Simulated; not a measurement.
# Ba2Cl2Si2F8, PBE: a self-consistent calculation at fixed positions

Program: an electronic-structure code (development build), plane waves with its own PAW datasets. The cell is a known structure type with other elements put in, at an estimated volume. It was generated, and needn't be a real material.

## Input

Lengths are in Å, energies in eV and positions fractional. Keys for the starting density, mixing and convergence are left out.

```yaml
crystal:
  lattice:
    - [5.317279, 0.0, 0.0]
    - [0.0, 9.510688, 0.0]
    - [0.0, 0.0, 4.814843]
  atoms:
    - { symbol: Ba, position: [0.0, 0.70204, 0.9777] }
    - { symbol: Ba, position: [0.5, 0.29796, 0.4777] }
    - { symbol: Cl, position: [0.5, 0.51853, 0.9849] }
    - { symbol: Cl, position: [0.0, 0.48147, 0.4849] }
    - { symbol: Si, position: [0.5, 0.8673, 0.403] }
    - { symbol: Si, position: [0.0, 0.1327, 0.903] }
    - { symbol: F, position: [0.5, 0.8561, 0.1041] }
    - { symbol: F, position: [0.0, 0.1439, 0.6041] }
    - { symbol: F, position: [0.2811, 0.7988, 0.468] }
    - { symbol: F, position: [0.2189, 0.2012, 0.968] }
    - { symbol: F, position: [0.7189, 0.7988, 0.468] }
    - { symbol: F, position: [0.7811, 0.2012, 0.968] }
    - { symbol: F, position: [0.5, 0.0085, 0.477] }
    - { symbol: F, position: [0.0, 0.9915, 0.977] }
kpoints:
  mp_grid: { grid: [4, 2, 4], shift: [0.5, 0.0, 0.5] }
magnetization:
  spin_polarized: false
scf:
  occupations: { method: fermi_dirac }
  lower_state_search: "off"
hamiltonian:
  pseudopotentials: { kind: paw }
  xc: pbe
basis:
  ecutwfc: 420
```

## Result

- Free energy: -21801.1286 eV per cell, -1557.2235 eV per atom (its zero depends on the PAW datasets)
- Energy extrapolated to zero smearing: -21801.0531 eV per cell
- Valence electrons: 98
- k-points at the start of the run: 8
- Spin: not polarised

Electrons near each atom are the smooth valence density's integral over a sphere (radii in Å: Ba 1.40, Cl 1.28, Si 1.40, F 0.96). The spheres may overlap, only waves up to 11 Å⁻¹ are summed, and the values aren't ionic charges.

| Atom | Electrons |
|---|---|
| Ba 1 | 7.35 |
| Ba 2 | 7.35 |
| Cl 3 | 6.24 |
| Cl 4 | 6.24 |
| Si 5 | 14.04 |
| Si 6 | 14.04 |
| F 7 | 6.95 |
| F 8 | 6.95 |
| F 9 | 6.99 |
| F 10 | 6.99 |
| F 11 | 6.99 |
| F 12 | 6.99 |
| F 13 | 6.97 |
| F 14 | 6.97 |

Long-wave Fourier components of the smooth valence density, as its integral over the cell times exp(-iG·r), in electrons:

| h k l | d, Å | Re | Im |
|---|---|---|---|
| 0 1 0 | 9.511 | 16.6 | 0.00 |
| 0 2 0 | 4.755 | -10.8 | 0.00 |
| 1 1 0 | 4.641 | 0.00 | -6.91 |
| 1 -1 0 | 4.641 | 0.00 | 6.91 |
| 0 1 1 | 4.296 | 10.5 | -5.26 |
| 0 1 -1 | 4.296 | -10.5 | -5.26 |
| 1 0 1 | 3.569 | 9.18 | 11.7 |
| 1 0 -1 | 3.569 | 9.18 | -11.7 |
| 1 2 0 | 3.545 | 0.00 | -18.6 |
| 1 -2 0 | 3.545 | 0.00 | 18.6 |
| 0 2 1 | 3.383 | 11.5 | -11.5 |
| 0 2 -1 | 3.383 | -11.5 | -11.5 |
| 1 1 1 | 3.341 | 14.0 | 7.60 |
| 1 1 -1 | 3.341 | 14.0 | -7.60 |

This state isn't known to be the ground state.
